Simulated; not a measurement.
# O6Se2Ag6N2, PBE: a self-consistent calculation at fixed positions

Program: an electronic-structure code (development build), plane waves with its own PAW datasets. The cell is a crystal's, with a point defect. It was generated, and needn't be a real material.

## Input

Lengths are in Å, energies in eV and positions fractional. Keys for the starting density, mixing and convergence are left out.

```yaml
crystal:
  lattice:
    - [4.346964, 2.571086, 3.803482]
    - [-4.287244, 2.470627, 3.801563]
    - [-0.05714, -4.996567, 3.77343]
  atoms:
    - { symbol: O, position: [0.165365, 0.154917, 0.829751] }
    - { symbol: O, position: [0.865191, 0.179419, 0.133899] }
    - { symbol: Se, position: [0.134427, 0.885953, 0.191132] }
    - { symbol: O, position: [0.364736, 0.643999, 0.678886] }
    - { symbol: O, position: [0.632438, 0.68439, 0.373921] }
    - { symbol: O, position: [0.667782, 0.366781, 0.643845] }
    - { symbol: O, position: [0.985324, 0.002691, 0.985581] }
    - { symbol: Se, position: [0.493048, 0.473383, 0.518631] }
    - { symbol: Ag, position: [0.947552, 0.854811, 0.531837] }
    - { symbol: Ag, position: [0.542461, 0.996983, 0.831306] }
    - { symbol: Ag, position: [0.838, 0.570357, 0.964962] }
    - { symbol: Ag, position: [0.037892, 0.358281, 0.481854] }
    - { symbol: Ag, position: [0.300088, 0.482544, 0.011592] }
    - { symbol: Ag, position: [0.469877, 0.044927, 0.32711] }
    - { symbol: "N", position: [0.861791, 0.863249, 0.855377] }
    - { symbol: "N", position: [0.361415, 0.336255, 0.338066] }
kpoints:
  mp_grid: { grid: [3, 3, 3], shift: [0.5, 0.5, 0.0] }
magnetization:
  spin_polarized: false
scf:
  occupations: { method: fermi_dirac }
  lower_state_search: "off"
hamiltonian:
  pseudopotentials: { kind: paw }
  xc: pbe
basis:
  ecutwfc: 420
```

## Result

- Free energy: -60628.9173 eV per cell, -3789.3073 eV per atom (its zero depends on the PAW datasets)
- Energy extrapolated to zero smearing: -60628.8161 eV per cell
- Valence electrons: 192
- k-points at the start of the run: 14
- Spin: not polarised

Electrons near each atom are the smooth valence density's integral over a sphere (radii in Å: O 0.95, Se 1.40, Ag 1.40, N 1.02). The spheres may overlap, only waves up to 11 Å⁻¹ are summed, and the values aren't ionic charges.

| Atom | Electrons |
|---|---|
| O 1 | 5.37 |
| O 2 | 5.42 |
| Se 3 | 15.59 |
| O 4 | 5.74 |
| O 5 | 5.60 |
| O 6 | 6.04 |
| O 7 | 5.75 |
| Se 8 | 18.30 |
| Ag 9 | 18.10 |
| Ag 10 | 17.89 |
| Ag 11 | 18.08 |
| Ag 12 | 17.87 |
| Ag 13 | 17.92 |
| Ag 14 | 18.22 |
| N 15 | 5.00 |
| N 16 | 5.09 |

Long-wave Fourier components of the smooth valence density, as its integral over the cell times exp(-iG·r), in electrons:

| h k l | d, Å | Re | Im |
|---|---|---|---|
| 1 0 0 | 6.310 | 0.28 | -5.71 |
| 0 0 1 | 6.249 | -6.12 | -1.62 |
| 0 1 0 | 6.221 | -0.24 | 3.43 |
| 1 1 0 | 4.553 | -8.34 | 14.4 |
| 0 1 1 | 4.537 | 0.09 | -0.18 |
| 1 0 1 | 4.505 | -9.69 | -5.95 |
| 1 0 -1 | 4.378 | 22.5 | 1.77 |
| 1 -1 0 | 4.316 | 13.8 | -6.68 |
| 0 1 -1 | 4.290 | 7.34 | 15.6 |
| 1 1 1 | 3.793 | -9.86 | -3.13 |
| 1 -1 -1 | 3.584 | 0.04 | -3.69 |
| 1 1 -1 | 3.577 | -2.42 | 5.99 |
| 1 -1 1 | 3.520 | -19.2 | 2.71 |
| 2 0 0 | 3.155 | 35.3 | 13.4 |

This state isn't known to be the ground state.
